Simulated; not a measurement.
# ClPb, a composed functional: a self-consistent calculation at fixed positions

Program: an electronic-structure code (development build), plane waves with its own PAW datasets. The system is an isolated atom, molecule or cluster in a periodic box.

## Input

Lengths are in Å, energies in eV and positions fractional. Keys for the starting density, mixing and convergence are left out.

```yaml
crystal:
  lattice:
    - [10.788587, 0.0, 0.0]
    - [0.0, 9.347885, 0.0]
    - [0.0, 0.0, 10.633301]
  atoms:
    - { symbol: Cl, position: [0.583535415, 0.508825402, 0.543390966], spin: 1.0 }
    - { symbol: Pb, position: [0.416464585, 0.491174598, 0.456609034] }
kpoints:
  mp_grid: { grid: [1, 1, 1], shift: [0.0, 0.0, 0.0] }
magnetization:
  spin_polarized: true
scf:
  occupations: { method: fermi_dirac }
hamiltonian:
  pseudopotentials: { kind: paw }
  xc: { exchange: r2scan, correlation: pbe }
basis:
  ecutwfc: 500
```

## Result

- Free energy: -13000.5354 eV per cell, -6500.2677 eV per atom (its zero depends on the PAW datasets)
- Energy extrapolated to zero smearing: -13000.5229 eV per cell
- Valence electrons: 21
- k-points at the start of the run: 1
- Spin: collinear
- Total spin moment of the cell: about 1.0 μB

Electrons near each atom are the smooth valence density's integral over a sphere (radii in Å: Cl 1.28, Pb 1.40). The spheres may overlap, only waves up to 11 Å⁻¹ are summed, and the values aren't ionic charges. The spin moments are the program's own, from other spheres that don't overlap.

| Atom | Electrons | Spin moment, μB |
|---|---|---|
| Cl 1 | 6.58 | 0.04 |
| Pb 2 | 12.34 | 0.04 |

Long-wave Fourier components of the smooth valence density, as its integral over the cell times exp(-iG·r), in electrons:

| h k l | d, Å | Re | Im |
|---|---|---|---|
| 1 0 0 | 10.789 | -17.1 | -3.22 |
| 0 0 1 | 10.633 | -19.0 | -1.72 |
| 0 1 0 | 9.348 | -19.5 | -0.35 |
| 1 0 1 | 7.573 | 13.0 | 4.34 |
| 1 0 -1 | 7.573 | 18.0 | 1.50 |
| 1 1 0 | 7.065 | 15.4 | 3.34 |
| 1 -1 0 | 7.065 | 16.4 | 2.69 |
| 0 1 1 | 7.021 | 17.3 | 1.88 |
| 0 1 -1 | 7.021 | 18.1 | -1.33 |
| 1 1 1 | 5.884 | -11.3 | -4.23 |
| 1 1 -1 | 5.884 | -16.8 | -1.78 |
| 1 -1 1 | 5.884 | -12.8 | -3.92 |
| 1 -1 -1 | 5.884 | -16.9 | -1.07 |
| 2 0 0 | 5.394 | 8.23 | 4.68 |

This state isn't known to be the ground state.
